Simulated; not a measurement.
# Ge2P6, PBE: a self-consistent calculation at fixed positions

Program: an electronic-structure code (development build), plane waves with its own PAW datasets. The cell is strained, with displaced atoms. It was generated, and needn't be a real material.

## Input

Lengths are in Å, energies in eV and positions fractional. Keys for the starting density, mixing and convergence are left out.

```yaml
crystal:
  lattice:
    - [3.569725, 1.996617, 3.316565]
    - [-3.593706, 2.091329, 3.283876]
    - [0.070032, -4.100175, 3.307738]
  atoms:
    - { symbol: Ge, position: [0.27478, 0.283086, 0.266863] }
    - { symbol: Ge, position: [0.727868, 0.741627, 0.730773] }
    - { symbol: P, position: [0.801503, 0.243106, 0.803072] }
    - { symbol: P, position: [0.788607, 0.792862, 0.251944] }
    - { symbol: P, position: [0.254061, 0.789309, 0.790944] }
    - { symbol: P, position: [0.195338, 0.74914, 0.198571] }
    - { symbol: P, position: [0.750523, 0.207308, 0.199406] }
    - { symbol: P, position: [0.200645, 0.194711, 0.73594] }
kpoints:
  mp_grid: { grid: [4, 4, 4], shift: [0.0, 0.0, 0.0] }
magnetization:
  spin_polarized: false
scf:
  occupations: { method: fermi_dirac, width: 0.0605 }
  lower_state_search: "off"
hamiltonian:
  pseudopotentials: { kind: paw }
  xc: pbe
basis:
  ecutwfc: 420
```

## Result

- Free energy: -13123.4608 eV per cell, -1640.4326 eV per atom (its zero depends on the PAW datasets)
- Energy extrapolated to zero smearing: -13123.4402 eV per cell
- Valence electrons: 58
- k-points at the start of the run: 36
- Spin: not polarised

Electrons near each atom are the smooth valence density's integral over a sphere (radii in Å: Ge 1.40, P 1.39). The spheres may overlap, only waves up to 11 Å⁻¹ are summed, and the values aren't ionic charges.

| Atom | Electrons |
|---|---|
| Ge 1 | 12.85 |
| Ge 2 | 12.82 |
| P 3 | 4.94 |
| P 4 | 4.79 |
| P 5 | 4.84 |
| P 6 | 4.86 |
| P 7 | 4.86 |
| P 8 | 4.88 |

Long-wave Fourier components of the smooth valence density, as its integral over the cell times exp(-iG·r), in electrons:

| h k l | d, Å | Re | Im |
|---|---|---|---|
| 0 1 0 | 5.270 | 0.97 | 0.34 |
| 0 0 1 | 5.226 | 1.21 | 0.03 |
| 1 0 0 | 5.220 | 0.63 | 0.12 |
| 1 0 1 | 3.902 | -15.1 | 0.44 |
| 1 1 0 | 3.852 | -15.1 | 1.61 |
| 0 1 1 | 3.837 | -15.6 | 1.74 |
| 0 1 -1 | 3.596 | 16.6 | -2.03 |
| 1 -1 0 | 3.581 | 16.6 | 1.61 |
| 1 0 -1 | 3.515 | 16.5 | -0.04 |
| 1 1 1 | 3.303 | 14.7 | -0.18 |
| 1 -1 1 | 2.992 | -4.93 | -0.14 |
| 1 1 -1 | 2.932 | -4.71 | 0.23 |
| 1 -1 -1 | 2.917 | -3.71 | 0.00 |
| 0 2 0 | 2.635 | -23.9 | 2.31 |

This state isn't known to be the ground state.
